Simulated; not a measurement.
# NSi, PBE: a self-consistent calculation at fixed positions

Program: an electronic-structure code (development build), plane waves with its own PAW datasets. The system is an isolated atom, molecule or cluster in a periodic box.

## Input

Lengths are in Å, energies in eV and positions fractional. Keys for the starting density, mixing and convergence are left out.

```yaml
crystal:
  lattice:
    - [11.310793, 0.0, 0.0]
    - [0.0, 11.135721, 0.0]
    - [0.0, 0.0, 11.556]
  atoms:
    - { symbol: "N", position: [0.482750656, 0.462921864, 0.55057334], spin: 0.5 }
    - { symbol: Si, position: [0.517249344, 0.537078136, 0.44942666], spin: 0.5 }
kpoints:
  mp_grid: { grid: [1, 1, 1], shift: [0.0, 0.0, 0.0] }
magnetization:
  spin_polarized: true
scf:
  occupations: { method: fermi_dirac, width: 0.0196 }
hamiltonian:
  pseudopotentials: { kind: paw }
  xc: pbe
basis:
  ecutwfc: 420
```

## Result

- Free energy: -1014.9504 eV per cell, -507.4752 eV per atom (its zero depends on the PAW datasets)
- Energy extrapolated to zero smearing: -1014.9504 eV per cell
- Valence electrons: 9
- k-points at the start of the run: 1
- Spin: collinear
- Total spin moment of the cell: about 1.0 μB

Electrons near each atom are the smooth valence density's integral over a sphere (radii in Å: N 1.02, Si 1.40). The spheres may overlap, only waves up to 11 Å⁻¹ are summed, and the values aren't ionic charges. The spin moments are the program's own, from other spheres that don't overlap.

| Atom | Electrons | Spin moment, μB |
|---|---|---|
| N 1 | 4.76 | 0.42 |
| Si 2 | 4.18 | 0.03 |

Long-wave Fourier components of the smooth valence density, as its integral over the cell times exp(-iG·r), in electrons:

| h k l | d, Å | Re | Im |
|---|---|---|---|
| 0 0 1 | 11.556 | -8.11 | 0.59 |
| 1 0 0 | 11.311 | -8.45 | -0.20 |
| 0 1 0 | 11.136 | -8.26 | -0.43 |
| 1 0 1 | 8.083 | 7.88 | -0.40 |
| 1 0 -1 | 8.083 | 7.36 | 0.82 |
| 0 1 1 | 8.019 | 8.01 | -0.16 |
| 0 1 -1 | 8.019 | 6.90 | 1.06 |
| 1 1 0 | 7.935 | 7.57 | 0.66 |
| 1 -1 0 | 7.935 | 7.96 | -0.24 |
| 1 1 1 | 6.542 | -7.60 | -0.05 |
| 1 1 -1 | 6.542 | -6.08 | -1.30 |
| 1 -1 1 | 6.542 | -6.90 | 0.88 |
| 1 -1 -1 | 6.542 | -7.47 | -0.38 |
| 0 0 2 | 5.778 | 5.91 | -1.27 |

This state isn't known to be the ground state.
